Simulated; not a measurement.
# Ag7Be16, a composed functional: a self-consistent calculation at fixed positions

Program: an electronic-structure code (development build), plane waves with its own PAW datasets. The cell is a crystal's, with a point defect. It was generated, and needn't be a real material.

## Input

Lengths are in Å, energies in eV and positions fractional. Keys for the starting density, mixing and convergence are left out.

```yaml
crystal:
  lattice:
    - [-3.268605, 6.444455, 3.071922]
    - [3.247089, -3.225086, 6.128046]
    - [3.107411, 3.130386, 0.022489]
  atoms:
    - { symbol: Ag, position: [0.998114, 0.999679, 0.993867] }
    - { symbol: Ag, position: [0.51156, 0.754158, 0.751784] }
    - { symbol: Ag, position: [0.500919, 0.253191, 0.251602] }
    - { symbol: Ag, position: [0.127084, 0.191484, 0.440454] }
    - { symbol: Ag, position: [0.129645, 0.690658, 0.935168] }
    - { symbol: Ag, position: [0.626578, 0.937837, 0.190362] }
    - { symbol: Ag, position: [0.626858, 0.43131, 0.680511] }
    - { symbol: Be, position: [0.316433, 0.469844, 0.092595] }
    - { symbol: Be, position: [0.313023, 0.97463, 0.593894] }
    - { symbol: Be, position: [0.808881, 0.214707, 0.848007] }
    - { symbol: Be, position: [0.814848, 0.722823, 0.346914] }
    - { symbol: Be, position: [0.060095, 0.338691, 0.960249] }
    - { symbol: Be, position: [0.059349, 0.849521, 0.470552] }
    - { symbol: Be, position: [0.566437, 0.586883, 0.217315] }
    - { symbol: Be, position: [0.56994, 0.095917, 0.729344] }
    - { symbol: Be, position: [0.312931, 0.472867, 0.58439] }
    - { symbol: Be, position: [0.313921, 0.967562, 0.091685] }
    - { symbol: Be, position: [0.812995, 0.217608, 0.344717] }
    - { symbol: Be, position: [0.814408, 0.726226, 0.84687] }
    - { symbol: Be, position: [0.312809, 0.717349, 0.338631] }
    - { symbol: Be, position: [0.30948, 0.209434, 0.84395] }
    - { symbol: Be, position: [0.812358, 0.968171, 0.588234] }
    - { symbol: Be, position: [0.813, 0.471822, 0.103322] }
kpoints:
  mp_grid: { grid: [3, 3, 4], shift: [0.5, 0.5, 0.0] }
magnetization:
  spin_polarized: false
scf:
  occupations: { method: fermi_dirac }
  lower_state_search: "off"
hamiltonian:
  pseudopotentials: { kind: paw }
  xc: { exchange: r2scan, correlation: pbesol }
basis:
  ecutwfc: 500
```

## Result

- Free energy: -54784.3441 eV per cell, -2381.9280 eV per atom (its zero depends on the PAW datasets)
- Energy extrapolated to zero smearing: -54784.2778 eV per cell
- Valence electrons: 165
- k-points at the start of the run: 19
- Spin: not polarised

Electrons near each atom are the smooth valence density's integral over a sphere (radii in Å: Ag 1.40, Be 1.31). The spheres may overlap, only waves up to 11 Å⁻¹ are summed, and the values aren't ionic charges.

| Atom | Electrons |
|---|---|
| Ag 1 | 18.46 |
| Ag 2 | 18.43 |
| Ag 3 | 18.45 |
| Ag 4 | 18.40 |
| Ag 5 | 18.29 |
| Ag 6 | 18.46 |
| Ag 7 | 18.40 |
| Be 8 | 2.17 |
| Be 9 | 2.24 |
| Be 10 | 2.21 |
| Be 11 | 2.22 |
| Be 12 | 2.08 |
| Be 13 | 2.17 |
| Be 14 | 2.24 |
| Be 15 | 2.27 |
| Be 16 | 2.19 |
| Be 17 | 2.26 |
| Be 18 | 2.19 |
| Be 19 | 2.22 |
| Be 20 | 2.13 |
| Be 21 | 2.22 |
| Be 22 | 2.30 |
| Be 23 | 2.08 |

Long-wave Fourier components of the smooth valence density, as its integral over the cell times exp(-iG·r), in electrons:

| h k l | d, Å | Re | Im |
|---|---|---|---|
| 0 1 0 | 7.461 | 18.2 | -0.70 |
| 1 0 0 | 7.327 | -17.7 | 1.49 |
| 1 -1 0 | 5.919 | 17.2 | 0.21 |
| 1 1 0 | 4.733 | 15.2 | 0.91 |
| 1 0 1 | 4.237 | 15.0 | 0.75 |
| 0 0 1 | 4.210 | 14.1 | 0.62 |
| 0 1 1 | 3.780 | -13.2 | 2.98 |
| 1 -1 1 | 3.779 | -14.3 | 1.02 |
| 0 2 0 | 3.730 | -15.8 | 2.86 |
| 1 -2 0 | 3.667 | 38.5 | 52.0 |
| 2 0 0 | 3.664 | 35.7 | -53.8 |
| 2 -1 0 | 3.619 | 13.2 | 0.66 |
| 1 1 1 | 3.597 | 38.1 | 50.1 |
| 0 1 -1 | 3.562 | 37.9 | 50.3 |

This state isn't known to be the ground state.
